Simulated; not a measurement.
# H2Cd4S8, PBE: a self-consistent calculation at fixed positions

Program: an electronic-structure code (development build), plane waves with its own PAW datasets. The cell is a known structure type with other elements put in, then strained and with its atoms displaced. It was generated, and needn't be a real material.

## Input

Lengths are in Å, energies in eV and positions fractional. Keys for the starting density, mixing and convergence are left out.

```yaml
crystal:
  lattice:
    - [-0.003116, 5.076113, 4.98637]
    - [5.021952, -0.083866, 5.06712]
    - [5.009885, 5.144797, -0.071799]
  atoms:
    - { symbol: H, position: [0.017149, 0.98084, 0.006101] }
    - { symbol: H, position: [0.250216, 0.251545, 0.251465] }
    - { symbol: Cd, position: [0.615615, 0.618706, 0.621818] }
    - { symbol: Cd, position: [0.149256, 0.611098, 0.619113] }
    - { symbol: Cd, position: [0.61705, 0.631862, 0.128057] }
    - { symbol: Cd, position: [0.621205, 0.132268, 0.606113] }
    - { symbol: S, position: [0.390576, 0.381756, 0.392211] }
    - { symbol: S, position: [0.42734, 0.836034, 0.858928] }
    - { symbol: S, position: [0.377999, 0.392512, 0.838779] }
    - { symbol: S, position: [0.85593, 0.408726, 0.855425] }
    - { symbol: S, position: [0.848194, 0.400174, 0.383164] }
    - { symbol: S, position: [0.88514, 0.858684, 0.855976] }
    - { symbol: S, position: [0.377304, 0.83335, 0.392682] }
    - { symbol: S, position: [0.868409, 0.871293, 0.412678] }
kpoints:
  mp_grid: { grid: [3, 3, 3], shift: [0.0, 0.5, 0.0] }
magnetization:
  spin_polarized: false
scf:
  occupations: { method: fermi_dirac }
  lower_state_search: "off"
hamiltonian:
  pseudopotentials: { kind: paw }
  xc: pbe
basis:
  ecutwfc: 420
```

## Result

- Free energy: -40256.5588 eV per cell, -2875.4685 eV per atom (its zero depends on the PAW datasets)
- Energy extrapolated to zero smearing: -40256.3397 eV per cell
- Valence electrons: 130
- k-points at the start of the run: 14
- Spin: not polarised

Electrons near each atom are the smooth valence density's integral over a sphere (radii in Å: H 0.66, Cd 1.40, S 1.32). The spheres may overlap, only waves up to 11 Å⁻¹ are summed, and the values aren't ionic charges.

| Atom | Electrons |
|---|---|
| H 1 | 0.39 |
| H 2 | 0.39 |
| Cd 3 | 19.37 |
| Cd 4 | 19.38 |
| Cd 5 | 19.18 |
| Cd 6 | 19.20 |
| S 7 | 5.46 |
| S 8 | 5.36 |
| S 9 | 5.40 |
| S 10 | 5.24 |
| S 11 | 5.32 |
| S 12 | 5.20 |
| S 13 | 5.45 |
| S 14 | 5.29 |

Long-wave Fourier components of the smooth valence density, as its integral over the cell times exp(-iG·r), in electrons:

| h k l | d, Å | Re | Im |
|---|---|---|---|
| 0 1 0 | 5.929 | -29.8 | 26.4 |
| 0 0 1 | 5.910 | -30.2 | 25.2 |
| 1 0 0 | 5.806 | -30.0 | 23.1 |
| 1 1 1 | 5.801 | -27.4 | -25.7 |
| 1 0 1 | 5.151 | 4.94 | 0.08 |
| 1 1 0 | 5.061 | 4.38 | 0.13 |
| 0 1 1 | 5.018 | 1.90 | -0.12 |
| 0 1 -1 | 3.665 | 2.14 | 4.41 |
| 1 -1 0 | 3.599 | 2.70 | 4.24 |
| 1 1 2 | 3.589 | 1.87 | 2.87 |
| 1 2 1 | 3.566 | 1.84 | -3.92 |
| 1 0 -1 | 3.560 | 2.10 | 1.20 |
| 2 1 1 | 3.557 | 2.03 | 4.45 |
| 1 -1 1 | 3.122 | 18.9 | -18.3 |

This state isn't known to be the ground state.
